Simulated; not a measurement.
# Sm2Rh2Sb2, PBE: a self-consistent calculation at fixed positions

Program: an electronic-structure code (development build), plane waves with its own PAW datasets. The cell is a known structure type with other elements put in, at an estimated volume. It was generated, and needn't be a real material.

## Input

Lengths are in Å, energies in eV and positions fractional. Keys for the starting density, mixing and convergence are left out.

```yaml
crystal:
  lattice:
    - [3.28133925, 3.28133925, 6.56267851]
    - [6.56267851, 3.28133925, 3.28133925]
    - [3.28133925, 6.56267851, 3.28133925]
  atoms:
    - { symbol: Sm, position: [0.25, 0.25, 0.25] }
    - { symbol: Sm, position: [0.75, 0.75, 0.75] }
    - { symbol: Rh, position: [0.125, 0.125, 0.125] }
    - { symbol: Rh, position: [0.625, 0.625, 0.625] }
    - { symbol: Sb, position: [0.0, 0.0, 0.0] }
    - { symbol: Sb, position: [0.5, 0.5, 0.5] }
kpoints:
  mp_grid: { grid: [5, 5, 5], shift: [0.5, 0.5, 0.5] }
magnetization:
  spin_polarized: true
scf:
  occupations: { method: fermi_dirac }
hamiltonian:
  pseudopotentials: { kind: paw }
  xc: pbe
basis:
  ecutwfc: 420
```

## Result

- Free energy: -42268.1496 eV per cell, -7044.6916 eV per atom (its zero depends on the PAW datasets)
- Energy extrapolated to zero smearing: -42267.8564 eV per cell
- Valence electrons: 96
- k-points at the start of the run: 19
- Spin: collinear
- Total spin moment of the cell: about 11.0 μB

Electrons near each atom are the smooth valence density's integral over a sphere (radii in Å: Sm 1.40, Rh 1.40, Sb 1.40). The spheres may overlap, only waves up to 11 Å⁻¹ are summed, and the values aren't ionic charges. The spin moments are the program's own, from other spheres that don't overlap.

| Atom | Electrons | Spin moment, μB |
|---|---|---|
| Sm 1 | 13.86 | 5.37 |
| Sm 2 | 13.86 | 5.37 |
| Rh 3 | 16.35 | -0.07 |
| Rh 4 | 16.35 | -0.07 |
| Sb 5 | 13.20 | -0.03 |
| Sb 6 | 13.20 | -0.03 |

Long-wave Fourier components of the smooth valence density, as the integral over the cell of the density times exp(-iG·r), in electrons:

| h k l | d, Å | Re | Im |
|---|---|---|---|
| 0 1 1 | 3.789 | -0.11 | -25.3 |
| 1 0 1 | 3.789 | -0.11 | -25.3 |
| 1 1 0 | 3.789 | -0.11 | -25.3 |
| 2 2 2 | 3.789 | -0.11 | 25.3 |
| 1 1 2 | 3.281 | 14.9 | 0.00 |
| 1 2 1 | 3.281 | 14.9 | 0.00 |
| 2 1 1 | 3.281 | 14.9 | 0.00 |
| 0 1 -1 | 2.320 | 43.1 | 0.00 |
| 1 0 -1 | 2.320 | 43.1 | 0.00 |
| 1 -1 0 | 2.320 | 43.1 | 0.00 |
| 2 3 3 | 2.320 | 43.1 | 0.00 |
| 3 2 3 | 2.320 | 43.1 | 0.00 |
| 3 3 2 | 2.320 | 43.1 | 0.00 |
| 0 0 2 | 1.979 | 1.44 | -13.0 |

This state isn't known to be the ground state. An open f shell has many self-consistent states, and a run often ends in a higher one.
